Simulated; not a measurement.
# Cu2Ge2Ce2, a composed functional: a self-consistent calculation at fixed positions

Program: an electronic-structure code (development build), plane waves with its own PAW datasets. The cell matches entry 1533361 of the Crystallography Open Database, at 1.010 times its volume per atom.

## Input

Lengths are in Å, energies in eV and positions fractional. Keys for the starting density, mixing and convergence are left out.

```yaml
crystal:
  lattice:
    - [4.31569108, 0.0, 0.0]
    - [-2.15784554, 3.73749682, 0.0]
    - [0.0, 0.0, 7.94420216]
  atoms:
    - { symbol: Cu, position: [0.3333, 0.6667, 0.25] }
    - { symbol: Cu, position: [0.6666, 0.3333, 0.75] }
    - { symbol: Ge, position: [0.3333, 0.6667, 0.75] }
    - { symbol: Ge, position: [0.6666, 0.3333, 0.25] }
    - { symbol: Ce, position: [0.0, 0.0, 0.0] }
    - { symbol: Ce, position: [0.0, 0.0, 0.5] }
kpoints:
  mp_grid: { grid: [5, 5, 3], shift: [0.0, 0.0, 0.5] }
magnetization:
  spin_polarized: false
scf:
  occupations: { method: fermi_dirac }
  lower_state_search: standard
hamiltonian:
  pseudopotentials: { kind: paw }
  xc: { exchange: r2scan, correlation: pbe }
basis:
  ecutwfc: 500
```

## Result

- Free energy: -35047.4098 eV per cell, -5841.2350 eV per atom (its zero depends on the PAW datasets)
- Energy extrapolated to zero smearing: -35047.1874 eV per cell
- Valence electrons: 90
- k-points at the start of the run: 18
- Spin: not polarised

Electrons near each atom are the smooth valence density's integral over a sphere (radii in Å: Cu 1.40, Ge 1.40, Ce 1.40). The spheres may overlap, only waves up to 11 Å⁻¹ are summed, and the values aren't ionic charges.

| Atom | Electrons |
|---|---|
| Cu 1 | 18.63 |
| Cu 2 | 18.63 |
| Ge 3 | 13.15 |
| Ge 4 | 13.15 |
| Ce 5 | 9.34 |
| Ce 6 | 9.34 |

Long-wave Fourier components of the smooth valence density, as its integral over the cell times exp(-iG·r), in electrons:

| h k l | d, Å | Re | Im |
|---|---|---|---|
| 0 0 2 | 3.972 | -41.4 | 0.00 |
| 1 0 0 | 3.737 | -14.5 | -0.01 |
| 1 -1 0 | 3.737 | -14.5 | -0.01 |
| 0 1 0 | 3.737 | -14.5 | 0.00 |
| 1 0 1 | 3.382 | -8.52 | 0.00 |
| 1 0 -1 | 3.382 | 8.52 | 0.00 |
| 1 -1 1 | 3.382 | 8.52 | 0.00 |
| 1 -1 -1 | 3.382 | -8.52 | 0.00 |
| 0 1 1 | 3.382 | 8.52 | 0.00 |
| 0 1 -1 | 3.382 | -8.52 | 0.00 |
| 1 0 2 | 2.722 | 30.5 | 0.01 |
| 1 0 -2 | 2.722 | 30.5 | 0.01 |
| 1 -1 2 | 2.722 | 30.5 | 0.01 |
| 1 -1 -2 | 2.722 | 30.5 | 0.01 |

This state isn't known to be the ground state.
